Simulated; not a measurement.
# CoO3Sr, r2SCAN: a self-consistent calculation at fixed positions

Program: an electronic-structure code (development build), plane waves with its own PAW datasets. The cell is a known structure type with other elements put in, at an estimated volume. It was generated, and needn't be a real material.

## Input

Lengths are in Å, energies in eV and positions fractional. Keys for the starting density, mixing and convergence are left out.

```yaml
crystal:
  lattice:
    - [3.75156987, 0.0, 0.0]
    - [0.0, 3.75156987, 0.0]
    - [0.0, 0.0, 3.75156987]
  atoms:
    - { symbol: Co, position: [0.0, 0.0, 0.0], spin: 5.0 }
    - { symbol: O, position: [0.5, 0.0, 0.0] }
    - { symbol: O, position: [0.0, 0.5, 0.0] }
    - { symbol: O, position: [0.0, 0.0, 0.5] }
    - { symbol: Sr, position: [0.5, 0.5, 0.5] }
kpoints:
  mp_grid: { grid: [5, 5, 5], shift: [0.0, 0.0, 0.0] }
magnetization:
  spin_polarized: true
scf:
  occupations: { method: fermi_dirac, width: 0.0105 }
hamiltonian:
  pseudopotentials: { kind: paw }
  xc: r2scan
basis:
  ecutwfc: 500
```

## Result

- Free energy: -10394.2846 eV per cell, -2078.8569 eV per atom (its zero depends on the PAW datasets)
- Energy extrapolated to zero smearing: -10394.2843 eV per cell
- Valence electrons: 45
- k-points at the start of the run: 63 (the crystal's symmetry wasn't imposed)
- Spin: collinear
- Total spin moment of the cell: about 2.1 μB

Electrons near each atom are the smooth valence density's integral over a sphere (radii in Å: Co 1.39, O 0.95, Sr 1.40). The spheres may overlap, only waves up to 11 Å⁻¹ are summed, and the values aren't ionic charges. The spin moments are the program's own, from other spheres that don't overlap.

| Atom | Electrons | Spin moment, μB |
|---|---|---|
| Co 1 | 18.06 | 1.73 |
| O 2 | 5.72 | 0.09 |
| O 3 | 5.73 | 0.04 |
| O 4 | 5.72 | 0.09 |
| Sr 5 | 8.12 | 0.01 |

Long-wave Fourier components of the smooth valence density, as its integral over the cell times exp(-iG·r), in electrons:

| h k l | d, Å | Re | Im |
|---|---|---|---|
| 0 0 1 | 3.752 | 12.7 | 0.00 |
| 0 1 0 | 3.752 | 12.7 | 0.00 |
| 1 0 0 | 3.752 | 12.7 | 0.00 |
| 0 1 1 | 2.653 | 11.3 | 0.00 |
| 0 1 -1 | 2.653 | 11.3 | 0.00 |
| 1 0 1 | 2.653 | 11.4 | 0.00 |
| 1 0 -1 | 2.653 | 11.3 | 0.00 |
| 1 1 0 | 2.653 | 11.3 | 0.00 |
| 1 -1 0 | 2.653 | 11.3 | 0.00 |
| 1 1 1 | 2.166 | -2.75 | 0.00 |
| 1 1 -1 | 2.166 | -2.76 | 0.00 |
| 1 -1 1 | 2.166 | -2.75 | 0.00 |
| 1 -1 -1 | 2.166 | -2.76 | 0.00 |
| 0 0 2 | 1.876 | 19.1 | 0.00 |

This state isn't known to be the ground state.
